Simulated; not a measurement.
# Na2O, a composed functional: a self-consistent calculation at fixed positions

Program: an electronic-structure code (development build), plane waves with its own PAW datasets. The cell is a known structure type with other elements put in, at an estimated volume. It was generated, and needn't be a real material.

## Input

Lengths are in Å, energies in eV and positions fractional. Keys for the starting density, mixing and convergence are left out.

```yaml
crystal:
  lattice:
    - [0.0, 3.280711, 0.0]
    - [3.280711, 0.0, 0.0]
    - [1.640356, 1.640356, -3.996459]
  atoms:
    - { symbol: Na, position: [0.3347, 0.3347, 0.3306] }
    - { symbol: Na, position: [0.6653, 0.6653, 0.6694] }
    - { symbol: O, position: [0.0, 0.0, 0.0] }
kpoints:
  mp_grid: { grid: [6, 6, 5], shift: [0.5, 0.5, 0.5] }
magnetization:
  spin_polarized: false
scf:
  occupations: { method: fermi_dirac }
  lower_state_search: "off"
hamiltonian:
  pseudopotentials: { kind: paw }
  xc: { exchange: pbe, correlation: pbe }
basis:
  ecutwfc: 420
```

## Result

- Free energy: -3539.9940 eV per cell, -1179.9980 eV per atom (its zero depends on the PAW datasets)
- Energy extrapolated to zero smearing: -3539.9926 eV per cell
- Valence electrons: 24
- k-points at the start of the run: 54
- Spin: not polarised

Electrons near each atom are the smooth valence density's integral over a sphere (radii in Å: Na 1.40, O 0.95). The spheres may overlap, only waves up to 11 Å⁻¹ are summed, and the values aren't ionic charges.

| Atom | Electrons |
|---|---|
| Na 1 | 8.33 |
| Na 2 | 8.33 |
| O 3 | 5.47 |

Long-wave Fourier components of the smooth valence density, as the integral over the cell of the density times exp(-iG·r), in electrons:

| h k l | d, Å | Re | Im |
|---|---|---|---|
| 0 0 1 | 3.997 | -1.63 | 0.00 |
| 0 1 0 | 3.035 | -2.17 | 0.00 |
| 0 1 1 | 3.035 | -2.17 | 0.00 |
| 1 0 0 | 3.035 | -2.17 | 0.00 |
| 1 0 1 | 3.035 | -2.17 | 0.00 |
| 1 -1 0 | 2.320 | 15.3 | 0.00 |
| 1 1 1 | 2.320 | 15.3 | 0.00 |
| 0 1 2 | 2.068 | 14.0 | 0.00 |
| 0 1 -1 | 2.068 | 14.0 | 0.00 |
| 1 0 -1 | 2.068 | 14.0 | 0.00 |
| 1 0 2 | 2.068 | 14.0 | 0.00 |
| 1 1 0 | 2.006 | -2.32 | 0.00 |
| 1 -1 -1 | 2.006 | -2.32 | 0.00 |
| 1 1 2 | 2.006 | -2.32 | 0.00 |

This state isn't known to be the ground state.
